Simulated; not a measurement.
# Fe2Ti2N6, r2SCAN: a self-consistent calculation at fixed positions

Program: an electronic-structure code (development build), plane waves with its own PAW datasets. The cell is a known structure type with other elements put in, at an estimated volume. It was generated, and needn't be a real material.

## Input

Lengths are in Å, energies in eV and positions fractional. Keys for the starting density, mixing and convergence are left out.

```yaml
crystal:
  lattice:
    - [5.1864264, 0.0, 0.0]
    - [-2.5932132, 4.49157874, 0.0]
    - [0.0, -2.99438217, 4.78288077]
  atoms:
    - { symbol: Fe, position: [0.35689, 0.71378, 0.07067] }
    - { symbol: Fe, position: [0.64311, 0.28622, 0.92933] }
    - { symbol: Ti, position: [0.14722, 0.29444, 0.44166] }
    - { symbol: Ti, position: [0.85278, 0.70556, 0.55834] }
    - { symbol: "N", position: [0.56415, 0.51491, 0.73488] }
    - { symbol: "N", position: [0.21997, 0.78412, 0.73488] }
    - { symbol: "N", position: [0.95076, 0.17073, 0.73488] }
    - { symbol: "N", position: [0.43585, 0.48509, 0.26512] }
    - { symbol: "N", position: [0.78003, 0.21588, 0.26512] }
    - { symbol: "N", position: [0.04924, 0.82927, 0.26512] }
kpoints:
  mp_grid: { grid: [4, 5, 4], shift: [0.5, 0.0, 0.5] }
magnetization:
  spin_polarized: false
scf:
  occupations: { method: fermi_dirac }
  lower_state_search: "off"
hamiltonian:
  pseudopotentials: { kind: paw }
  xc: r2scan
basis:
  ecutwfc: 500
```

## Result

- Free energy: -16286.8413 eV per cell, -1628.6841 eV per atom (its zero depends on the PAW datasets)
- Energy extrapolated to zero smearing: -16286.6755 eV per cell
- Valence electrons: 86
- k-points at the start of the run: 40
- Spin: not polarised

Electrons near each atom are the smooth valence density's integral over a sphere (radii in Å: Fe 1.40, Ti 1.40, N 1.02). The spheres may overlap, only waves up to 11 Å⁻¹ are summed, and the values aren't ionic charges.

| Atom | Electrons |
|---|---|
| Fe 1 | 15.47 |
| Fe 2 | 15.47 |
| Ti 3 | 11.97 |
| Ti 4 | 11.97 |
| N 5 | 4.77 |
| N 6 | 4.77 |
| N 7 | 4.77 |
| N 8 | 4.77 |
| N 9 | 4.77 |
| N 10 | 4.77 |

Long-wave Fourier components of the smooth valence density, as its integral over the cell times exp(-iG·r), in electrons:

| h k l | d, Å | Re | Im |
|---|---|---|---|
| 0 0 1 | 4.783 | 4.53 | 0.00 |
| 0 1 -1 | 4.287 | -3.74 | 0.00 |
| 1 0 0 | 4.287 | -3.74 | 0.00 |
| 1 -1 0 | 4.287 | -3.74 | 0.00 |
| 1 0 -1 | 3.807 | -12.7 | 0.00 |
| 1 -1 1 | 3.807 | -12.7 | 0.00 |
| 0 1 0 | 3.807 | -12.7 | 0.00 |
| 0 1 -2 | 2.803 | -29.4 | 0.00 |
| 1 0 1 | 2.803 | -29.4 | 0.00 |
| 1 -1 -1 | 2.803 | -29.4 | 0.00 |
| 2 -1 0 | 2.593 | 24.9 | 0.00 |
| 1 1 -1 | 2.593 | 24.9 | 0.00 |
| 1 -2 1 | 2.593 | 24.9 | 0.00 |
| 0 1 1 | 2.418 | 2.28 | 0.00 |

This state isn't known to be the ground state.
